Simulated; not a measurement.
# Hg6S4Cl4, r2SCAN: a self-consistent calculation at fixed positions

Program: an electronic-structure code (development build), plane waves with its own PAW datasets. The cell matches entry 1534186 of the Crystallography Open Database, at 1.032 times its volume per atom.

## Input

Lengths are in Å, energies in eV and positions fractional. Keys for the starting density, mixing and convergence are left out.

```yaml
crystal:
  lattice:
    - [-4.51665, 4.51665, 4.51665]
    - [4.51665, -4.51665, 4.51665]
    - [4.51665, 4.51665, -4.51665]
  atoms:
    - { symbol: Hg, position: [0.25, 0.5529, 0.3029] }
    - { symbol: Hg, position: [0.75, 0.9471, 0.1971] }
    - { symbol: Hg, position: [0.3029, 0.25, 0.5529] }
    - { symbol: Hg, position: [0.1971, 0.75, 0.9471] }
    - { symbol: Hg, position: [0.5529, 0.3029, 0.25] }
    - { symbol: Hg, position: [0.9471, 0.1971, 0.75] }
    - { symbol: S, position: [0.5356, 0.5356, 0.5356] }
    - { symbol: S, position: [0.5, 0.0, 0.9644] }
    - { symbol: S, position: [0.9644, 0.5, 0.0] }
    - { symbol: S, position: [0.0, 0.9644, 0.5] }
    - { symbol: Cl, position: [0.0202, 0.0202, 0.0202] }
    - { symbol: Cl, position: [0.5, 0.0, 0.4798] }
    - { symbol: Cl, position: [0.4798, 0.5, 0.0] }
    - { symbol: Cl, position: [0.0, 0.4798, 0.5] }
kpoints:
  mp_grid: { grid: [3, 3, 3], shift: [0.0, 0.0, 0.0] }
magnetization:
  spin_polarized: false
scf:
  occupations: { method: fermi_dirac, width: 0.0171 }
  lower_state_search: "off"
hamiltonian:
  pseudopotentials: { kind: paw }
  xc: r2scan
basis:
  ecutwfc: 500
```

## Result

- Free energy: -90931.8201 eV per cell, -6495.1300 eV per atom (its zero depends on the PAW datasets)
- Energy extrapolated to zero smearing: -90931.8201 eV per cell
- Valence electrons: 172
- k-points at the start of the run: 4
- Spin: not polarised

Electrons near each atom are the smooth valence density's integral over a sphere (radii in Å: Hg 1.40, S 1.32, Cl 1.28). The spheres may overlap, only waves up to 11 Å⁻¹ are summed, and the values aren't ionic charges.

| Atom | Electrons |
|---|---|
| Hg 1 | 18.54 |
| Hg 2 | 18.54 |
| Hg 3 | 18.54 |
| Hg 4 | 18.54 |
| Hg 5 | 18.54 |
| Hg 6 | 18.54 |
| S 7 | 5.30 |
| S 8 | 5.30 |
| S 9 | 5.30 |
| S 10 | 5.30 |
| Cl 11 | 6.18 |
| Cl 12 | 6.18 |
| Cl 13 | 6.18 |
| Cl 14 | 6.18 |

Long-wave Fourier components of the smooth valence density, as its integral over the cell times exp(-iG·r), in electrons:

| h k l | d, Å | Re | Im |
|---|---|---|---|
| 0 0 1 | 6.388 | 0.00 | -21.2 |
| 0 1 0 | 6.388 | 0.00 | -21.2 |
| 0 1 -1 | 6.388 | 0.00 | 21.2 |
| 1 0 0 | 6.388 | 0.00 | -21.2 |
| 1 0 -1 | 6.388 | 0.00 | -21.2 |
| 1 -1 0 | 6.388 | 0.00 | 21.2 |
| 1 1 -1 | 4.517 | -20.4 | 0.00 |
| 1 -1 1 | 4.517 | -20.4 | 0.00 |
| 1 -1 -1 | 4.517 | -20.4 | 0.00 |
| 0 1 1 | 3.688 | 17.1 | 34.0 |
| 0 1 -2 | 3.688 | 17.1 | 34.0 |
| 0 2 -1 | 3.688 | -17.1 | 34.0 |
| 1 0 1 | 3.688 | 17.1 | 34.0 |
| 1 0 -2 | 3.688 | -17.1 | -34.0 |

This state isn't known to be the ground state.
